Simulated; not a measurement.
# AuLi2Sb, a composed functional: a self-consistent calculation at fixed positions

Program: an electronic-structure code (development build), plane waves with its own PAW datasets. The cell matches entry 1510216 of the Crystallography Open Database, at 1.048 times its volume per atom.

## Input

Lengths are in Å, energies in eV and positions fractional. Keys for the starting density, mixing and convergence are left out.

```yaml
crystal:
  lattice:
    - [0.0, 3.27143446, 3.27143446]
    - [3.27143446, 0.0, 3.27143446]
    - [3.27143446, 3.27143446, 0.0]
  atoms:
    - { symbol: Au, position: [0.75, 0.75, 0.75] }
    - { symbol: Li, position: [0.5, 0.5, 0.5] }
    - { symbol: Sb, position: [0.0, 0.0, 0.0] }
    - { symbol: Li, position: [0.25, 0.25, 0.25] }
kpoints:
  mp_grid: { grid: [5, 5, 5], shift: [0.0, 0.0, 0.0] }
magnetization:
  spin_polarized: false
scf:
  occupations: { method: fermi_dirac, width: 0.018 }
  lower_state_search: "off"
hamiltonian:
  pseudopotentials: { kind: paw }
  xc: { exchange: { b88: 0.24, rpbe: 0.76 }, correlation: lda }
basis:
  ecutwfc: 420
```

## Result

- Free energy: -20234.7422 eV per cell, -5058.6855 eV per atom (its zero depends on the PAW datasets)
- Energy extrapolated to zero smearing: -20234.7415 eV per cell
- Valence electrons: 40
- k-points at the start of the run: 10
- Spin: not polarised

Electrons near each atom are the smooth valence density's integral over a sphere (radii in Å: Au 1.40, Li 1.40, Sb 1.40). The spheres may overlap, only waves up to 11 Å⁻¹ are summed, and the values aren't ionic charges.

| Atom | Electrons |
|---|---|
| Au 1 | 17.94 |
| Li 2 | 2.63 |
| Sb 3 | 13.26 |
| Li 4 | 2.67 |

Long-wave Fourier components of the smooth valence density, as its integral over the cell times exp(-iG·r), in electrons:

| h k l | d, Å | Re | Im |
|---|---|---|---|
| 0 1 0 | 3.777 | 8.48 | 11.9 |
| 1 0 0 | 3.777 | 8.48 | 11.9 |
| 0 0 1 | 3.777 | 8.48 | 11.9 |
| 1 1 1 | 3.777 | 8.48 | -11.9 |
| 0 1 1 | 3.271 | -3.06 | 0.00 |
| 1 0 1 | 3.271 | -3.06 | 0.00 |
| 1 1 0 | 3.271 | -3.06 | 0.00 |
| 0 1 -1 | 2.313 | 18.8 | 0.00 |
| 1 0 -1 | 2.313 | 18.8 | 0.00 |
| 1 2 1 | 2.313 | 18.8 | 0.00 |
| 1 -1 0 | 2.313 | 18.8 | 0.00 |
| 2 1 1 | 2.313 | 18.8 | 0.00 |
| 1 1 2 | 2.313 | 18.8 | 0.00 |
| 0 2 1 | 1.973 | 4.25 | -5.37 |

This state isn't known to be the ground state.
